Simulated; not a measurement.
# NTh, PBE: a self-consistent calculation at fixed positions

Program: an electronic-structure code (development build), plane waves with its own PAW datasets. The cell is strained, with displaced atoms. It was generated, and needn't be a real material.

## Input

Lengths are in Å, energies in eV and positions fractional. Keys for the starting density, mixing and convergence are left out.

```yaml
crystal:
  lattice:
    - [0.023252, 2.583911, 2.605803]
    - [2.57689, 0.008574, 2.620481]
    - [2.572649, 2.594348, 0.012815]
  atoms:
    - { symbol: "N", position: [0.511146, 0.480881, 0.594209] }
    - { symbol: Th, position: [0.023543, 0.028861, 0.908166] }
kpoints:
  mp_grid: { grid: [6, 6, 6], shift: [0.0, 0.0, 0.5] }
magnetization:
  spin_polarized: false
scf:
  occupations: { method: fermi_dirac }
  lower_state_search: "off"
hamiltonian:
  pseudopotentials: { kind: paw }
  xc: pbe
basis:
  ecutwfc: 420
```

## Result

- Free energy: -13619.7471 eV per cell, -6809.8735 eV per atom (its zero depends on the PAW datasets)
- Energy extrapolated to zero smearing: -13619.7154 eV per cell
- Valence electrons: 17
- k-points at the start of the run: 108
- Spin: not polarised

Electrons near each atom are the smooth valence density's integral over a sphere (radii in Å: N 1.02, Th 1.40). The spheres may overlap, only waves up to 11 Å⁻¹ are summed, and the values aren't ionic charges.

| Atom | Electrons |
|---|---|
| N 1 | 4.99 |
| Th 2 | 8.88 |

Long-wave Fourier components of the smooth valence density, as its integral over the cell times exp(-iG·r), in electrons:

| h k l | d, Å | Re | Im |
|---|---|---|---|
| 1 1 1 | 3.002 | 0.79 | 2.81 |
| 0 1 0 | 2.988 | 0.34 | -1.13 |
| 0 0 1 | 2.982 | 0.34 | 4.07 |
| 1 0 0 | 2.966 | 0.30 | -0.31 |
| 1 1 0 | 2.607 | 5.71 | -0.74 |
| 1 0 1 | 2.585 | 4.89 | -0.76 |
| 0 1 1 | 2.563 | 5.16 | -0.37 |
| 1 2 1 | 1.837 | 2.20 | -0.70 |
| 0 1 -1 | 1.836 | 1.75 | 0.78 |
| 2 1 1 | 1.835 | 1.99 | -0.97 |
| 1 1 2 | 1.827 | 1.08 | -1.19 |
| 1 0 -1 | 1.818 | 1.91 | 0.53 |
| 1 -1 0 | 1.813 | 2.13 | -0.30 |
| 2 2 1 | 1.574 | -1.07 | 0.57 |

This state isn't known to be the ground state.
